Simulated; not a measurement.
# Na3SO4F, BLYP: a self-consistent calculation at fixed positions

Program: an electronic-structure code (development build), plane waves with its own PAW datasets. The cell matches entry 9000296 of the Crystallography Open Database, at 1.044 times its volume per atom.

## Input

Lengths are in Å, energies in eV and positions fractional. Keys for the starting density, mixing and convergence are left out.

```yaml
crystal:
  lattice:
    - [4.916373, 0.0, 0.0]
    - [-0.154431, 4.913948, 0.0]
    - [-0.154431, -0.159361, 4.911361]
  atoms:
    - { symbol: Na, position: [0.5, 0.5, 0.0] }
    - { symbol: Na, position: [0.0, 0.5, 0.5] }
    - { symbol: Na, position: [0.5, 0.0, 0.5] }
    - { symbol: S, position: [0.496, 0.496, 0.496] }
    - { symbol: O, position: [0.315, 0.315, 0.315] }
    - { symbol: O, position: [0.671, 0.671, 0.325] }
    - { symbol: O, position: [0.325, 0.671, 0.671] }
    - { symbol: O, position: [0.671, 0.325, 0.671] }
    - { symbol: F, position: [0.0, 0.0, 0.0] }
kpoints:
  mp_grid: { grid: [4, 4, 4], shift: [0.0, 0.0, 0.0] }
magnetization:
  spin_polarized: false
scf:
  occupations: { method: cold, width: 0.1778 }
  lower_state_search: "off"
hamiltonian:
  pseudopotentials: { kind: paw }
  xc: blyp
basis:
  ecutwfc: 420
```

## Result

- Free energy: -8461.2896 eV per cell, -940.1433 eV per atom (its zero depends on the PAW datasets)
- Energy extrapolated to zero smearing: -8461.2896 eV per cell
- Valence electrons: 64
- k-points at the start of the run: 13
- Spin: not polarised

Electrons near each atom are the smooth valence density's integral over a sphere (radii in Å: Na 1.40, S 1.32, O 0.95, F 0.96). The spheres may overlap, only waves up to 11 Å⁻¹ are summed, and the values aren't ionic charges.

| Atom | Electrons |
|---|---|
| Na 1 | 9.28 |
| Na 2 | 9.28 |
| Na 3 | 9.28 |
| S 4 | 10.14 |
| O 5 | 5.99 |
| O 6 | 6.01 |
| O 7 | 6.01 |
| O 8 | 6.01 |
| F 9 | 6.62 |

Long-wave Fourier components of the smooth valence density, as the integral over the cell of the density times exp(-iG·r), in electrons:

| h k l | d, Å | Re | Im |
|---|---|---|---|
| 1 0 0 | 4.911 | -14.9 | -0.36 |
| 0 0 1 | 4.911 | -14.9 | -0.36 |
| 0 1 0 | 4.911 | -14.9 | -0.36 |
| 1 0 -1 | 3.531 | 6.19 | 0.00 |
| 1 -1 0 | 3.531 | 6.19 | 0.00 |
| 0 1 -1 | 3.531 | 6.19 | 0.00 |
| 0 1 1 | 3.418 | 5.53 | -0.14 |
| 1 0 1 | 3.418 | 5.53 | -0.14 |
| 1 1 0 | 3.418 | 5.53 | -0.14 |
| 1 1 -1 | 2.867 | 21.7 | -12.4 |
| 1 -1 1 | 2.867 | 21.7 | -12.4 |
| 1 -1 -1 | 2.867 | 21.7 | 12.4 |
| 1 1 1 | 2.748 | 20.3 | 12.4 |
| 2 0 0 | 2.456 | 15.6 | -0.44 |

This state isn't known to be the ground state.
